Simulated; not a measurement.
# PbO6Ti, r2SCAN +U: a self-consistent calculation at fixed positions

Program: an electronic-structure code (development build), plane waves with its own PAW datasets. The cell is a known structure type with other elements put in, at an estimated volume. It was generated, and needn't be a real material.

## Input

Lengths are in Å, energies in eV and positions fractional. Keys for the starting density, mixing and convergence are left out.

```yaml
crystal:
  lattice:
    - [2.49090278, 4.31436765, 0.0]
    - [-2.49090278, 4.31436765, 0.0]
    - [0.0, -2.87624139, 4.51008322]
  atoms:
    - { symbol: Pb, position: [0.5, 0.5, 0.5] }
    - { symbol: O, position: [0.239, 0.619, 0.76] }
    - { symbol: O, position: [0.902, 0.239, 0.76] }
    - { symbol: O, position: [0.619, 0.902, 0.76] }
    - { symbol: O, position: [0.761, 0.381, 0.24] }
    - { symbol: O, position: [0.098, 0.761, 0.24] }
    - { symbol: O, position: [0.381, 0.098, 0.24] }
    - { symbol: Ti, position: [0.0, 0.0, 0.0], spin: 1.0 }
kpoints:
  mp_grid: { grid: [5, 5, 4], shift: [0.0, 0.0, 0.0] }
magnetization:
  spin_polarized: true
scf:
  occupations: { method: methfessel_paxton, width: 0.2053 }
hamiltonian:
  pseudopotentials: { kind: paw }
  xc: r2scan
  hubbard:
    projectors: all-electron-ortho-atomic
    sites: [{ species: Ti, l: d, u_eff: 6.53 }]
basis:
  ecutwfc: 500
```

## Result

- Free energy: -17821.6038 eV per cell, -2227.7005 eV per atom (its zero depends on the PAW datasets)
- Energy extrapolated to zero smearing: -17821.6035 eV per cell
- Valence electrons: 62
- k-points at the start of the run: 51
- Spin: collinear
- Total spin moment of the cell: about -4.0 μB

Electrons near each atom are the smooth valence density's integral over a sphere (radii in Å: Pb 1.40, O 0.95, Ti 1.40). The spheres may overlap, only waves up to 11 Å⁻¹ are summed, and the values aren't ionic charges. The spin moments are the program's own, from other spheres that don't overlap.

| Atom | Electrons | Spin moment, μB |
|---|---|---|
| Pb 1 | 12.67 | -0.03 |
| O 2 | 5.61 | -0.63 |
| O 3 | 5.61 | -0.63 |
| O 4 | 5.61 | -0.63 |
| O 5 | 5.61 | -0.63 |
| O 6 | 5.61 | -0.63 |
| O 7 | 5.61 | -0.63 |
| Ti 8 | 12.44 | 0.14 |

Eigenvalues of the Hubbard occupation matrices (spin up; spin down):

- Ti 8 3d: 0.15 0.15 0.19 0.32 0.32; 0.10 0.11 0.11 0.27 0.27

Long-wave Fourier components of the smooth valence density, as its integral over the cell times exp(-iG·r), in electrons:

| h k l | d, Å | Re | Im |
|---|---|---|---|
| 0 0 1 | 4.510 | 0.97 | 0.00 |
| 0 1 0 | 4.111 | 0.70 | 0.00 |
| 1 1 -1 | 4.111 | 0.70 | 0.00 |
| 1 0 0 | 4.111 | 0.70 | 0.00 |
| 0 1 -1 | 3.638 | 19.3 | 0.00 |
| 1 1 0 | 3.638 | 19.3 | 0.00 |
| 1 0 -1 | 3.638 | 19.3 | 0.00 |
| 0 1 1 | 2.662 | 11.0 | 0.00 |
| 1 0 1 | 2.662 | 11.0 | 0.00 |
| 1 1 -2 | 2.662 | 11.0 | 0.00 |
| 1 2 -1 | 2.491 | 0.98 | 0.00 |
| 1 -1 0 | 2.491 | 0.98 | 0.00 |
| 2 1 -1 | 2.491 | 0.99 | 0.00 |
| 0 1 -2 | 2.292 | -0.75 | 0.00 |

This state isn't known to be the ground state.
